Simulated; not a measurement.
# VO3Sr, PBEsol +U with spin-orbit coupling: a self-consistent calculation at fixed positions

Program: an electronic-structure code (development build), plane waves with its own PAW datasets. The cell is a known structure type with other elements put in, at an estimated volume. It was generated, and needn't be a real material.

## Input

Lengths are in Å, energies in eV and positions fractional. Keys for the starting density, mixing and convergence are left out.

```yaml
crystal:
  lattice:
    - [3.92770824, 0.0, 0.0]
    - [0.0, 3.92770824, 0.0]
    - [0.0, 0.0, 3.92770824]
  atoms:
    - { symbol: V, position: [0.0, 0.0, 0.0] }
    - { symbol: O, position: [0.5, 0.0, 0.0] }
    - { symbol: O, position: [0.0, 0.5, 0.0] }
    - { symbol: O, position: [0.0, 0.0, 0.5] }
    - { symbol: Sr, position: [0.5, 0.5, 0.5] }
kpoints:
  mp_grid: { grid: [5, 5, 5], shift: [0.0, 0.0, 0.0] }
magnetization:
  noncollinear: true
  spin_orbit: true
scf:
  occupations: { method: fermi_dirac, width: 0.0484 }
hamiltonian:
  pseudopotentials: { kind: paw_fr }
  xc: pbesol
  hubbard:
    projectors: all-electron-ortho-atomic
    sites: [{ species: V, l: d, u_eff: 4.32 }]
basis:
  ecutwfc: 420
```

## Result

- Free energy: -8062.4511 eV per cell, -1612.4902 eV per atom (its zero depends on the PAW datasets)
- Energy extrapolated to zero smearing: -8062.4441 eV per cell
- Valence electrons: 41
- k-points at the start of the run: 63 (the crystal's symmetry wasn't imposed)
- Spin: spinor wavefunctions, with every site's spin moment under 0.01 μB

Electrons near each atom are the smooth valence density's integral over a sphere (radii in Å: V 1.40, O 0.95, Sr 1.40). The spheres may overlap, only waves up to 11 Å⁻¹ are summed, and the values aren't ionic charges.

| Atom | Electrons |
|---|---|
| V 1 | 13.05 |
| O 2 | 5.68 |
| O 3 | 5.68 |
| O 4 | 5.68 |
| Sr 5 | 8.04 |

Eigenvalues of the Hubbard occupation matrices (spin and orbital together):

- V 1 3d: 0.19 0.19 0.20 0.20 0.29 0.29 0.30 0.30 0.65 0.65

Long-wave Fourier components of the smooth valence density, as its integral over the cell times exp(-iG·r), in electrons:

| h k l | d, Å | Re | Im |
|---|---|---|---|
| 0 0 1 | 3.928 | 8.61 | 0.00 |
| 0 1 0 | 3.928 | 8.62 | 0.00 |
| 1 0 0 | 3.928 | 8.61 | 0.00 |
| 0 1 1 | 2.777 | 7.60 | 0.00 |
| 0 1 -1 | 2.777 | 7.60 | 0.00 |
| 1 0 1 | 2.777 | 7.60 | 0.00 |
| 1 0 -1 | 2.777 | 7.60 | 0.00 |
| 1 1 0 | 2.777 | 7.60 | 0.00 |
| 1 -1 0 | 2.777 | 7.60 | 0.00 |
| 1 1 1 | 2.268 | -7.20 | 0.00 |
| 1 1 -1 | 2.268 | -7.20 | 0.00 |
| 1 -1 1 | 2.268 | -7.20 | 0.00 |
| 1 -1 -1 | 2.268 | -7.20 | 0.00 |
| 0 0 2 | 1.964 | 16.4 | 0.00 |

A later search on this cell and these settings reached a state 101 meV per atom lower, so the state above isn't the ground state.
